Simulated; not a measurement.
# Zr2Os2, PBE: a self-consistent calculation at fixed positions

Program: an electronic-structure code (development build), plane waves with its own PAW datasets. The cell is a slab in vacuum. It was generated, and needn't be a real material.

## Input

Lengths are in Å, energies in eV and positions fractional. Keys for the starting density, mixing and convergence are left out.

```yaml
crystal:
  lattice:
    - [3.216031, 0.0, 0.0]
    - [0.053865, -3.311502, 0.0]
    - [0.0, 0.0, 22.13831174]
  atoms:
    - { symbol: Zr, position: [0.523643, 0.633335, 0.38394978] }
    - { symbol: Zr, position: [0.513909, 0.413459, 0.53894758] }
    - { symbol: Os, position: [0.981774, 0.998569, 0.45817206] }
    - { symbol: Os, position: [0.076363, 0.95564, 0.61605022] }
kpoints:
  mp_grid: { grid: [6, 5, 1], shift: [0.5, 0.5, 0.0] }
magnetization:
  spin_polarized: false
scf:
  occupations: { method: gaussian, width: 0.1087 }
  lower_state_search: "off"
hamiltonian:
  pseudopotentials: { kind: paw }
  xc: pbe
efield:
  axis: 3
  dipole_correction: true
basis:
  ecutwfc: 420
```

## Result

- Free energy: -31134.0666 eV per cell, -7783.5167 eV per atom (its zero depends on the PAW datasets)
- Energy extrapolated to zero smearing: -31134.0520 eV per cell
- Valence electrons: 56
- k-points at the start of the run: 15
- Spin: not polarised

Electrons near each atom are the smooth valence density's integral over a sphere (radii in Å: Zr 1.40, Os 1.40). The spheres may overlap, only waves up to 11 Å⁻¹ are summed, and the values aren't ionic charges.

| Atom | Electrons |
|---|---|
| Zr 1 | 10.12 |
| Zr 2 | 10.17 |
| Os 3 | 14.88 |
| Os 4 | 14.52 |

Long-wave Fourier components of the smooth valence density, as its integral over the cell times exp(-iG·r), in electrons:

| h k l | d, Å | Re | Im |
|---|---|---|---|
| 0 0 1 | 22.138 | -47.3 | 1.43 |
| 0 0 2 | 11.069 | 26.2 | -1.66 |
| 0 0 3 | 7.379 | -3.66 | 0.03 |
| 0 0 4 | 5.535 | -10.3 | 2.94 |
| 0 0 5 | 4.428 | 12.3 | -5.80 |
| 0 0 6 | 3.690 | -5.81 | 7.00 |
| 0 1 0 | 3.312 | 9.54 | 4.22 |
| 0 1 1 | 3.275 | -5.77 | 2.69 |
| 0 1 -1 | 3.275 | -10.2 | -7.54 |
| 1 0 0 | 3.216 | 5.68 | -1.85 |
| 1 0 1 | 3.182 | -1.18 | 6.65 |
| 1 0 -1 | 3.182 | -8.59 | -4.62 |
| 0 1 2 | 3.173 | 0.56 | -7.70 |
| 0 1 -2 | 3.173 | 7.78 | 3.95 |

This state isn't known to be the ground state.
